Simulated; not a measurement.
# Cs4O2, PBE: a self-consistent calculation at fixed positions

Program: an electronic-structure code (development build), plane waves with its own PAW datasets. The cell is a known structure type with other elements put in, then strained and with its atoms displaced. It was generated, and needn't be a real material.

## Input

Lengths are in Å, energies in eV and positions fractional. Keys for the starting density, mixing and convergence are left out.

```yaml
crystal:
  lattice:
    - [2.043255, 3.374178, -0.086977]
    - [-2.055506, 3.381251, -0.051844]
    - [-0.121955, -2.539335, 14.758082]
  atoms:
    - { symbol: Cs, position: [0.270597, 0.334417, 0.869727] }
    - { symbol: Cs, position: [0.710532, 0.678648, 0.117022] }
    - { symbol: Cs, position: [0.159353, 0.14049, 0.364998] }
    - { symbol: Cs, position: [0.834587, 0.877653, 0.616809] }
    - { symbol: O, position: [0.481388, 0.406525, 0.251072] }
    - { symbol: O, position: [0.602566, 0.56303, 0.75629] }
kpoints:
  mp_grid: { grid: [5, 5, 2], shift: [0.0, 0.5, 0.0] }
magnetization:
  spin_polarized: false
scf:
  occupations: { method: fermi_dirac }
  lower_state_search: "off"
hamiltonian:
  pseudopotentials: { kind: paw }
  xc: pbe
basis:
  ecutwfc: 420
```

## Result

- Free energy: -23817.9425 eV per cell, -3969.6571 eV per atom (its zero depends on the PAW datasets)
- Energy extrapolated to zero smearing: -23817.9405 eV per cell
- Valence electrons: 48
- k-points at the start of the run: 26
- Spin: not polarised

Electrons near each atom are the smooth valence density's integral over a sphere (radii in Å: Cs 1.40, O 0.95). The spheres may overlap, only waves up to 11 Å⁻¹ are summed, and the values aren't ionic charges.

| Atom | Electrons |
|---|---|
| Cs 1 | 6.71 |
| Cs 2 | 6.69 |
| Cs 3 | 6.71 |
| Cs 4 | 6.69 |
| O 5 | 5.48 |
| O 6 | 5.47 |

Long-wave Fourier components of the smooth valence density, as its integral over the cell times exp(-iG·r), in electrons:

| h k l | d, Å | Re | Im |
|---|---|---|---|
| 0 0 1 | 14.701 | 0.39 | -0.18 |
| 0 0 2 | 7.351 | -12.2 | 0.66 |
| 0 0 3 | 4.900 | -0.27 | 0.45 |
| 0 0 4 | 3.675 | -6.13 | -4.12 |
| 0 1 0 | 3.497 | -7.30 | -1.03 |
| 1 0 0 | 3.476 | -6.54 | 2.43 |
| 1 0 -1 | 3.473 | -1.07 | -1.03 |
| 0 1 -1 | 3.469 | -2.49 | 1.11 |
| 1 1 -1 | 3.376 | -1.84 | 0.50 |
| 0 1 1 | 3.338 | -10.1 | -0.36 |
| 1 1 0 | 3.317 | -1.39 | -1.06 |
| 1 0 1 | 3.300 | -6.72 | 0.94 |
| 1 0 -2 | 3.291 | -4.10 | -1.23 |
| 0 1 -2 | 3.268 | -2.73 | 2.83 |

This state isn't known to be the ground state.
